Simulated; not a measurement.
# Pt4Zr4Ge4, r2SCAN: a self-consistent calculation at fixed positions

Program: an electronic-structure code (development build), plane waves with its own PAW datasets. The cell is a slab in vacuum. It was generated, and needn't be a real material.

## Input

Lengths are in Å, energies in eV and positions fractional. Keys for the starting density, mixing and convergence are left out.

```yaml
crystal:
  lattice:
    - [3.983033, 0.0, 0.0]
    - [0.036655, 7.690413, 0.0]
    - [0.0, 0.0, 15.067849]
  atoms:
    - { symbol: Pt, position: [0.252629, 0.067719, 0.152518] }
    - { symbol: Pt, position: [0.762596, 0.564545, 0.243171] }
    - { symbol: Pt, position: [0.272468, 0.448724, 0.370452] }
    - { symbol: Pt, position: [0.758404, 0.936019, 0.021208] }
    - { symbol: Zr, position: [0.262488, 0.684808, 0.099832] }
    - { symbol: Zr, position: [0.759723, 0.185329, 0.295466] }
    - { symbol: Zr, position: [0.259476, 0.819382, 0.319728] }
    - { symbol: Zr, position: [0.755246, 0.318803, 0.072192] }
    - { symbol: Ge, position: [0.259061, 0.374302, 0.196742] }
    - { symbol: Ge, position: [0.762618, 0.88301, 0.193216] }
    - { symbol: Ge, position: [0.261313, 0.13475, 0.418926] }
    - { symbol: Ge, position: [0.780627, 0.626961, 0.415637] }
kpoints:
  mp_grid: { grid: [5, 3, 1], shift: [0.5, 0.5, 0.0] }
magnetization:
  spin_polarized: false
scf:
  occupations: { method: gaussian, width: 0.019 }
  lower_state_search: "off"
hamiltonian:
  pseudopotentials: { kind: paw }
  xc: r2scan
basis:
  ecutwfc: 500
```

## Result

- Free energy: -84141.7417 eV per cell, -7011.8118 eV per atom (its zero depends on the PAW datasets)
- Energy extrapolated to zero smearing: -84141.7409 eV per cell
- Valence electrons: 176
- k-points at the start of the run: 8
- Spin: not polarised

Electrons near each atom are the smooth valence density's integral over a sphere (radii in Å: Pt 1.40, Zr 1.40, Ge 1.40). The spheres may overlap, only waves up to 11 Å⁻¹ are summed, and the values aren't ionic charges.

| Atom | Electrons |
|---|---|
| Pt 1 | 17.17 |
| Pt 2 | 17.21 |
| Pt 3 | 17.14 |
| Pt 4 | 16.84 |
| Zr 5 | 9.80 |
| Zr 6 | 9.96 |
| Zr 7 | 9.92 |
| Zr 8 | 9.79 |
| Ge 9 | 13.46 |
| Ge 10 | 13.44 |
| Ge 11 | 12.94 |
| Ge 12 | 12.99 |

Long-wave Fourier components of the smooth valence density, as its integral over the cell times exp(-iG·r), in electrons:

| h k l | d, Å | Re | Im |
|---|---|---|---|
| 0 0 1 | 15.068 | 13.2 | -120 |
| 0 1 0 | 7.690 | -0.43 | 0.04 |
| 0 0 2 | 7.534 | -19.8 | -3.54 |
| 0 1 1 | 6.850 | 22.0 | 13.4 |
| 0 1 -1 | 6.850 | 25.7 | -3.58 |
| 0 1 2 | 5.382 | 15.2 | -17.9 |
| 0 1 -2 | 5.382 | 13.9 | 21.1 |
| 0 0 3 | 5.023 | 2.30 | -25.6 |
| 0 1 3 | 4.205 | -8.39 | 2.01 |
| 0 1 -3 | 4.205 | 0.87 | 7.82 |
| 1 0 0 | 3.983 | 0.90 | -0.19 |
| 1 0 1 | 3.851 | -5.35 | 16.8 |
| 1 0 -1 | 3.851 | 6.66 | 17.4 |
| 0 2 0 | 3.845 | 17.0 | -1.58 |

This state isn't known to be the ground state.
